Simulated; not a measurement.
# Os4Se8, PBE: a self-consistent calculation at fixed positions

Program: an electronic-structure code (development build), plane waves with its own PAW datasets. The cell is a known structure type with other elements put in, then strained and with its atoms displaced. It was generated, and needn't be a real material.

## Input

Lengths are in Å, energies in eV and positions fractional. Keys for the starting density, mixing and convergence are left out.

```yaml
crystal:
  lattice:
    - [5.956387, 0.258913, 0.165472]
    - [0.258913, 6.312035, 0.025676]
    - [0.165472, 0.025676, 6.067596]
  atoms:
    - { symbol: Os, position: [0.014845, 0.008221, 0.968031] }
    - { symbol: Os, position: [0.477928, 0.960767, 0.511703] }
    - { symbol: Os, position: [0.508141, 0.528797, 0.993475] }
    - { symbol: Os, position: [0.003337, 0.507227, 0.536524] }
    - { symbol: Se, position: [0.3868, 0.373906, 0.381646] }
    - { symbol: Se, position: [0.0994, 0.560874, 0.885555] }
    - { symbol: Se, position: [0.857693, 0.105347, 0.652944] }
    - { symbol: Se, position: [0.621152, 0.85957, 0.090601] }
    - { symbol: Se, position: [0.589423, 0.587546, 0.631474] }
    - { symbol: Se, position: [0.892332, 0.382861, 0.090835] }
    - { symbol: Se, position: [0.080633, 0.901909, 0.349898] }
    - { symbol: Se, position: [0.41077, 0.125039, 0.883428] }
kpoints:
  mp_grid: { grid: [3, 3, 3], shift: [0.5, 0.0, 0.0] }
magnetization:
  spin_polarized: false
scf:
  occupations: { method: fermi_dirac }
hamiltonian:
  pseudopotentials: { kind: paw }
  xc: pbe
basis:
  ecutwfc: 420
```

## Result

- Free energy: -89286.2799 eV per cell, -7440.5233 eV per atom (its zero depends on the PAW datasets)
- Energy extrapolated to zero smearing: -89286.2466 eV per cell
- Valence electrons: 192
- k-points at the start of the run: 14
- Spin: not polarised

Electrons near each atom are the smooth valence density's integral over a sphere (radii in Å: Os 1.40, Se 1.40). The spheres may overlap, only waves up to 11 Å⁻¹ are summed, and the values aren't ionic charges.

| Atom | Electrons |
|---|---|
| Os 1 | 15.04 |
| Os 2 | 14.72 |
| Os 3 | 15.14 |
| Os 4 | 14.87 |
| Se 5 | 15.12 |
| Se 6 | 15.67 |
| Se 7 | 15.31 |
| Se 8 | 15.24 |
| Se 9 | 15.46 |
| Se 10 | 15.45 |
| Se 11 | 15.09 |
| Se 12 | 15.20 |

Long-wave Fourier components of the smooth valence density, as its integral over the cell times exp(-iG·r), in electrons:

| h k l | d, Å | Re | Im |
|---|---|---|---|
| 0 1 0 | 6.295 | -4.12 | -0.72 |
| 0 0 1 | 6.061 | 8.63 | 12.0 |
| 1 0 0 | 5.934 | -1.08 | 2.51 |
| 1 1 0 | 4.511 | -1.90 | -3.20 |
| 0 1 1 | 4.376 | 3.47 | -4.81 |
| 1 0 1 | 4.361 | -1.45 | 3.53 |
| 0 1 -1 | 4.356 | -5.93 | 1.57 |
| 1 -1 0 | 4.147 | 4.17 | 6.19 |
| 1 0 -1 | 4.129 | 8.46 | 5.32 |
| 1 1 1 | 3.699 | -1.87 | -8.25 |
| 1 1 -1 | 3.543 | -1.89 | -4.16 |
| 1 -1 1 | 3.480 | -4.72 | -2.88 |
| 1 -1 -1 | 3.368 | 7.20 | 11.5 |
| 0 2 0 | 3.147 | 54.6 | 3.26 |

This state isn't known to be the ground state.
